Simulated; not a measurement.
# Nb4O5FK, PBE: a self-consistent calculation at fixed positions

Program: an electronic-structure code (development build), plane waves with its own PAW datasets. The cell is strained, with displaced atoms. It was generated, and needn't be a real material.

## Input

Lengths are in Å, energies in eV and positions fractional. Keys for the starting density, mixing and convergence are left out.

```yaml
crystal:
  lattice:
    - [4.194095, -0.033106, -0.120794]
    - [-0.033106, 4.278234, -0.062463]
    - [-0.243536, -0.125934, 8.641354]
  atoms:
    - { symbol: Nb, position: [0.49281, 0.011922, 0.009787] }
    - { symbol: Nb, position: [0.013979, 0.505523, 0.004406] }
    - { symbol: O, position: [0.995779, 0.98413, 0.00656] }
    - { symbol: Nb, position: [0.485518, 0.497863, 0.230094] }
    - { symbol: Nb, position: [0.496951, 0.525904, 0.760102] }
    - { symbol: F, position: [0.513545, 0.484945, 0.499846] }
    - { symbol: O, position: [0.008576, 0.503009, 0.251886] }
    - { symbol: O, position: [0.523321, 0.010569, 0.253299] }
    - { symbol: O, position: [0.996082, 0.487955, 0.75053] }
    - { symbol: O, position: [0.50706, 0.00129, 0.75224] }
    - { symbol: K, position: [0.99252, 0.990393, 0.496427] }
kpoints:
  mp_grid: { grid: [4, 4, 2], shift: [0.0, 0.5, 0.0] }
magnetization:
  spin_polarized: false
scf:
  occupations: { method: fermi_dirac }
  lower_state_search: "off"
hamiltonian:
  pseudopotentials: { kind: paw }
  xc: pbe
basis:
  ecutwfc: 420
```

## Result

- Free energy: -23402.1955 eV per cell, -2127.4723 eV per atom (its zero depends on the PAW datasets)
- Energy extrapolated to zero smearing: -23402.1504 eV per cell
- Valence electrons: 98
- k-points at the start of the run: 16
- Spin: not polarised

Electrons near each atom are the smooth valence density's integral over a sphere (radii in Å: Nb 1.40, O 0.95, F 0.96, K 1.40). The spheres may overlap, only waves up to 11 Å⁻¹ are summed, and the values aren't ionic charges.

| Atom | Electrons |
|---|---|
| Nb 1 | 11.65 |
| Nb 2 | 11.64 |
| O 3 | 5.78 |
| Nb 4 | 11.52 |
| Nb 5 | 11.41 |
| F 6 | 6.70 |
| O 7 | 5.71 |
| O 8 | 5.69 |
| O 9 | 5.69 |
| O 10 | 5.67 |
| K 11 | 7.82 |

Long-wave Fourier components of the smooth valence density, as the integral over the cell of the density times exp(-iG·r), in electrons:

| h k l | d, Å | Re | Im |
|---|---|---|---|
| 0 0 1 | 8.628 | 16.6 | -1.42 |
| 0 0 2 | 4.314 | -2.40 | -2.37 |
| 0 1 0 | 4.276 | -12.8 | 0.60 |
| 1 0 0 | 4.189 | -12.6 | -0.41 |
| 0 1 -1 | 3.878 | 4.28 | 0.97 |
| 1 0 -1 | 3.856 | 3.54 | -1.84 |
| 0 1 1 | 3.787 | 1.67 | -0.02 |
| 1 0 1 | 3.686 | 2.48 | -2.05 |
| 1 0 -2 | 3.095 | 17.6 | -1.11 |
| 0 1 -2 | 3.083 | 17.3 | -0.90 |
| 1 -1 0 | 3.018 | -2.96 | 0.87 |
| 0 1 2 | 2.993 | 16.3 | 0.00 |
| 1 1 0 | 2.967 | -2.73 | 3.00 |
| 1 0 2 | 2.923 | 15.9 | 0.85 |

This state isn't known to be the ground state.
